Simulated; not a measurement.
# MgAuSn, HSE06: a self-consistent calculation at fixed positions

Program: an electronic-structure code (development build), plane waves with its own PAW datasets. The cell is a crystal's, with a point defect. It was generated, and needn't be a real material.

## Input

Lengths are in Å, energies in eV and positions fractional. Keys for the starting density, mixing and convergence are left out.

```yaml
crystal:
  lattice:
    - [-0.103272, 3.156162, 3.18485]
    - [3.198878, -0.059931, 3.141509]
    - [3.255601, 3.169544, -0.116655]
  atoms:
    - { symbol: Mg, position: [0.475406, 0.466148, 0.507509] }
    - { symbol: Au, position: [0.278534, 0.20996, 0.239682] }
    - { symbol: Sn, position: [0.075329, 0.961143, 0.982369] }
kpoints:
  mp_grid: { grid: [3, 3, 3], shift: [0, 0, 0] }
magnetization:
  spin_polarized: false
scf:
  occupations: { method: fermi_dirac }
hamiltonian:
  pseudopotentials: { kind: paw }
  xc: hse06
basis:
  ecutwfc: 420
```

## Result

The hybrid ran on the mesh above. Its free energy and density were then corrected to a 5×5×5 mesh, by adding the change that a PBE run showed between the two meshes.

- Free energy: -21105.7640 eV per cell, -7035.2547 eV per atom (its zero depends on the PAW datasets)
- Valence electrons: 43
- k-points at the start of the run: 14
- Spin: not polarised

Electrons near each atom are the smooth valence density's integral over a sphere (radii in Å: Mg 1.40, Au 1.40, Sn 1.40). The spheres may overlap, only waves up to 11 Å⁻¹ are summed, and the values aren't ionic charges.

| Atom | Electrons |
|---|---|
| Mg 1 | 8.98 |
| Au 2 | 18.06 |
| Sn 3 | 12.31 |

Long-wave Fourier components of the smooth valence density, as its integral over the cell times exp(-iG·r), in electrons:

| h k l | d, Å | Re | Im |
|---|---|---|---|
| 0 0 1 | 3.801 | 2.79 | -12.5 |
| 1 0 0 | 3.778 | -1.54 | -19.3 |
| 0 1 0 | 3.715 | 5.17 | -12.6 |
| 1 1 1 | 3.623 | 0.24 | 9.86 |
| 0 1 1 | 3.276 | 3.44 | 0.32 |
| 1 1 0 | 3.218 | 2.77 | -0.21 |
| 1 0 1 | 3.192 | 2.94 | -0.81 |
| 1 0 -1 | 2.354 | 20.2 | -4.41 |
| 1 -1 0 | 2.304 | 18.8 | -8.08 |
| 0 1 -1 | 2.293 | 20.5 | 4.01 |
| 1 1 2 | 2.269 | 20.3 | 3.33 |
| 1 2 1 | 2.241 | 18.9 | 7.03 |
| 2 1 1 | 2.240 | 18.8 | -0.88 |
| 1 -1 -1 | 1.999 | 1.07 | 2.27 |

This state isn't known to be the ground state.
